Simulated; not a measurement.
# Ge2Gd2Ti2, a composed functional: a self-consistent calculation at fixed positions

Program: an electronic-structure code (development build), plane waves with its own PAW datasets. The cell is strained, with displaced atoms. It was generated, and needn't be a real material.

## Input

Lengths are in Å, energies in eV and positions fractional. Keys for the starting density, mixing and convergence are left out.

```yaml
crystal:
  lattice:
    - [-0.047622, 3.981073, 0.078881]
    - [4.241544, -0.047622, 0.040748]
    - [2.019808, 1.817374, -7.860204]
  atoms:
    - { symbol: Ge, position: [0.127511, 0.157499, 0.7458] }
    - { symbol: Ge, position: [0.888508, 0.879358, 0.241556] }
    - { symbol: Gd, position: [0.317309, 0.323914, 0.351475] }
    - { symbol: Gd, position: [0.665153, 0.674213, 0.654801] }
    - { symbol: Ti, position: [0.514739, 0.997535, 0.002939] }
    - { symbol: Ti, position: [0.994279, 0.501242, 0.003137] }
kpoints:
  mp_grid: { grid: [5, 5, 3], shift: [0.0, 0.5, 0.0] }
magnetization:
  spin_polarized: false
scf:
  occupations: { method: fermi_dirac }
  lower_state_search: "off"
hamiltonian:
  pseudopotentials: { kind: paw }
  xc: { exchange: { pbe: 0.31, slater: 0.69 }, correlation: pbe }
basis:
  ecutwfc: 420
```

## Result

- Free energy: -31600.3677 eV per cell, -5266.7280 eV per atom (its zero depends on the PAW datasets)
- Energy extrapolated to zero smearing: -31599.4581 eV per cell
- Valence electrons: 88
- k-points at the start of the run: 38
- Spin: not polarised

Electrons near each atom are the smooth valence density's integral over a sphere (radii in Å: Ge 1.40, Gd 1.40, Ti 1.40). The spheres may overlap, only waves up to 11 Å⁻¹ are summed, and the values aren't ionic charges.

| Atom | Electrons |
|---|---|
| Ge 1 | 13.03 |
| Ge 2 | 13.06 |
| Gd 3 | 15.84 |
| Gd 4 | 15.84 |
| Ti 5 | 10.75 |
| Ti 6 | 10.73 |

Long-wave Fourier components of the smooth valence density, as its integral over the cell times exp(-iG·r), in electrons:

| h k l | d, Å | Re | Im |
|---|---|---|---|
| 0 0 1 | 7.914 | 3.46 | -0.03 |
| 0 1 0 | 4.116 | 2.49 | -1.55 |
| 0 1 1 | 4.075 | 5.29 | -0.95 |
| 0 0 2 | 3.957 | -13.2 | -2.14 |
| 1 0 0 | 3.894 | 4.47 | -0.34 |
| 1 0 1 | 3.823 | 3.67 | 0.54 |
| 0 1 -1 | 3.338 | 7.13 | 3.20 |
| 0 1 2 | 3.273 | 9.63 | -0.09 |
| 1 0 -1 | 3.238 | 8.45 | 3.91 |
| 1 0 2 | 3.119 | 7.38 | 0.88 |
| 1 -1 0 | 2.936 | 25.4 | 2.72 |
| 1 1 1 | 2.867 | 25.0 | -0.94 |
| 1 -1 -1 | 2.766 | -22.1 | -0.51 |
| 1 -1 1 | 2.740 | -26.6 | 0.14 |

This state isn't known to be the ground state.
